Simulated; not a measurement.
# HoSe2Li, PBE: a self-consistent calculation at fixed positions

Program: an electronic-structure code (development build), plane waves with its own PAW datasets. The cell is a known structure type with other elements put in, then strained and with its atoms displaced. It was generated, and needn't be a real material.

## Input

Lengths are in Å, energies in eV and positions fractional. Keys for the starting density, mixing and convergence are left out.

```yaml
crystal:
  lattice:
    - [1.862307, 3.260863, -0.081825]
    - [-1.880295, 3.271248, -0.068763]
    - [-0.023367, -0.155534, 6.714728]
  atoms:
    - { symbol: Ho, position: [0.050161, 0.960857, 0.002425] }
    - { symbol: Se, position: [0.390327, 0.223649, 0.284501] }
    - { symbol: Se, position: [0.589255, 0.670509, 0.726071] }
    - { symbol: Li, position: [0.010171, 0.967286, 0.497174] }
kpoints:
  mp_grid: { grid: [6, 6, 3], shift: [0.0, 0.0, 0.0] }
magnetization:
  spin_polarized: false
scf:
  occupations: { method: fermi_dirac }
  lower_state_search: "off"
hamiltonian:
  pseudopotentials: { kind: paw }
  xc: pbe
basis:
  ecutwfc: 420
```

## Result

- Free energy: -22465.1504 eV per cell, -5616.2876 eV per atom (its zero depends on the PAW datasets)
- Energy extrapolated to zero smearing: -22464.8105 eV per cell
- Valence electrons: 56
- k-points at the start of the run: 56
- Spin: not polarised

Electrons near each atom are the smooth valence density's integral over a sphere (radii in Å: Ho 1.40, Se 1.40, Li 1.40). The spheres may overlap, only waves up to 11 Å⁻¹ are summed, and the values aren't ionic charges.

| Atom | Electrons |
|---|---|
| Ho 1 | 19.03 |
| Se 2 | 15.14 |
| Se 3 | 15.15 |
| Li 4 | 2.93 |

Long-wave Fourier components of the smooth valence density, as its integral over the cell times exp(-iG·r), in electrons:

| h k l | d, Å | Re | Im |
|---|---|---|---|
| 0 0 1 | 6.709 | 10.8 | -0.16 |
| 0 0 2 | 3.355 | -5.40 | 1.09 |
| 1 1 0 | 3.263 | 6.81 | -4.68 |
| 0 1 0 | 3.255 | 12.2 | 2.63 |
| 1 0 0 | 3.239 | -3.11 | -5.76 |
| 1 1 -1 | 2.990 | -4.21 | -8.27 |
| 1 0 -1 | 2.950 | 26.5 | -2.29 |
| 0 1 -1 | 2.948 | 31.4 | 10.9 |
| 0 1 1 | 2.909 | -8.05 | -3.29 |
| 1 0 1 | 2.884 | 1.57 | -4.51 |
| 1 1 1 | 2.883 | 30.5 | 5.89 |
| 1 1 -2 | 2.395 | 25.0 | 5.71 |
| 1 0 -2 | 2.365 | 22.3 | -1.94 |
| 0 1 -2 | 2.356 | 9.15 | 1.97 |

This state isn't known to be the ground state.
